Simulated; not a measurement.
# La2P2, a composed functional: a self-consistent calculation at fixed positions

Program: an electronic-structure code (development build), plane waves with its own PAW datasets. The cell is strained, with displaced atoms. It was generated, and needn't be a real material.

## Input

Lengths are in Å, energies in eV and positions fractional. Keys for the starting density, mixing and convergence are left out.

```yaml
crystal:
  lattice:
    - [-2.962834, -0.027467, 2.910522]
    - [3.046399, 0.066543, 2.994087]
    - [0.09401, 5.735988, 0.039076]
  atoms:
    - { symbol: La, position: [0.021854, 0.982188, 0.986946] }
    - { symbol: La, position: [0.501645, 0.494056, 0.528386] }
    - { symbol: P, position: [0.990431, 0.04068, 0.447885] }
    - { symbol: P, position: [0.475625, 0.504845, 0.981804] }
kpoints:
  mp_grid: { grid: [3, 3, 2], shift: [0, 0, 0] }
magnetization:
  spin_polarized: false
scf:
  occupations: { method: fermi_dirac }
hamiltonian:
  pseudopotentials: { kind: paw }
  xc: { exchange: pbe, correlation: pbe, exx: { coeff: 0.289 } }
basis:
  ecutwfc: 420
```

## Result

The hybrid ran on the mesh above. Its free energy and density were then corrected to a 4×4×3 mesh, by adding the change that a PBE run showed between the two meshes.

- Free energy: -14026.9715 eV per cell, -3506.7429 eV per atom (its zero depends on the PAW datasets)
- Valence electrons: 32
- k-points at the start of the run: 10
- Spin: not polarised

Electrons near each atom are the smooth valence density's integral over a sphere (radii in Å: La 1.40, P 1.39). The spheres may overlap, only waves up to 11 Å⁻¹ are summed, and the values aren't ionic charges.

| Atom | Electrons |
|---|---|
| La 1 | 8.23 |
| La 2 | 8.24 |
| P 3 | 4.67 |
| P 4 | 4.74 |

Long-wave Fourier components of the smooth valence density, as its integral over the cell times exp(-iG·r), in electrons:

| h k l | d, Å | Re | Im |
|---|---|---|---|
| 0 0 1 | 5.734 | 0.28 | 1.24 |
| 0 1 0 | 4.269 | -0.15 | -0.26 |
| 1 0 0 | 4.152 | -0.03 | -1.10 |
| 0 1 1 | 3.478 | 4.86 | -0.13 |
| 1 0 -1 | 3.384 | 4.77 | 0.30 |
| 0 1 -1 | 3.373 | 5.13 | 2.89 |
| 1 0 1 | 3.342 | 4.97 | -2.70 |
| 1 -1 0 | 3.003 | 11.5 | -0.14 |
| 1 1 0 | 2.951 | 11.4 | -0.14 |
| 0 0 2 | 2.867 | 9.91 | 0.85 |
| 1 -1 -1 | 2.695 | -0.14 | -1.39 |
| 1 1 1 | 2.638 | 0.02 | 0.86 |
| 1 -1 1 | 2.626 | 0.22 | -0.15 |
| 1 1 -1 | 2.611 | 0.23 | -0.33 |

This state isn't known to be the ground state.
